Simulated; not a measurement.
# PbSe2Tl, HSE06 with spin-orbit coupling: a self-consistent calculation at fixed positions

Program: an electronic-structure code (development build), plane waves with its own PAW datasets. The cell is a known structure type with other elements put in, then strained and with its atoms displaced. It was generated, and needn't be a real material.

## Input

Lengths are in Å, energies in eV and positions fractional. Keys for the starting density, mixing and convergence are left out.

```yaml
crystal:
  lattice:
    - [1.115216, -4.012157, -0.022562]
    - [1.137243, -1.851533, -3.632093]
    - [7.560827, 0.10242, 0.016068]
  atoms:
    - { symbol: Pb, position: [0.492236, 0.550733, 0.5015] }
    - { symbol: Se, position: [0.696669, 0.760496, 0.745793] }
    - { symbol: Se, position: [0.200704, 0.27625, 0.253219] }
    - { symbol: Tl, position: [0.953059, 0.045682, 0.026079] }
kpoints:
  mp_grid: { grid: [3, 3, 2], shift: [0, 0, 0] }
magnetization:
  noncollinear: true
  spin_orbit: true
scf:
  occupations: { method: fermi_dirac }
hamiltonian:
  pseudopotentials: { kind: paw_fr }
  xc: hse06
basis:
  ecutwfc: 420
```

## Result

The hybrid ran on the mesh above. Its free energy and density were then corrected to a 5×5×3 mesh, by adding the change that a PBE run showed between the two meshes.

- Free energy: -34318.1157 eV per cell, -8579.5289 eV per atom (its zero depends on the PAW datasets)
- Valence electrons: 59
- k-points at the start of the run: 10
- Spin: spinor wavefunctions, with every site's spin moment under 0.01 μB

Electrons near each atom are the smooth valence density's integral over a sphere (radii in Å: Pb 1.40, Se 1.40, Tl 1.40). The spheres may overlap, only waves up to 11 Å⁻¹ are summed, and the values aren't ionic charges.

| Atom | Electrons |
|---|---|
| Pb 1 | 11.94 |
| Se 2 | 14.95 |
| Se 3 | 15.00 |
| Tl 4 | 11.20 |

Long-wave Fourier components of the smooth valence density, as its integral over the cell times exp(-iG·r), in electrons:

| h k l | d, Å | Re | Im |
|---|---|---|---|
| 0 0 1 | 7.218 | -1.68 | -1.71 |
| 0 1 0 | 3.623 | -1.70 | 0.57 |
| 0 0 2 | 3.609 | -7.70 | -2.93 |
| 1 0 0 | 3.571 | -1.23 | 1.81 |
| 1 1 1 | 3.568 | 1.66 | 1.54 |
| 1 1 0 | 3.468 | -7.02 | -7.05 |
| 0 1 1 | 3.468 | -8.30 | -3.53 |
| 1 0 1 | 3.409 | -6.10 | -6.13 |
| 0 1 -1 | 3.048 | 36.0 | -5.77 |
| 1 0 -1 | 3.026 | 34.6 | 10.4 |
| 1 1 2 | 2.984 | 34.7 | 0.39 |
| 1 1 -1 | 2.816 | -1.18 | 2.75 |
| 0 1 2 | 2.789 | 0.69 | -1.62 |
| 1 0 2 | 2.752 | 0.64 | -0.03 |

This state isn't known to be the ground state.
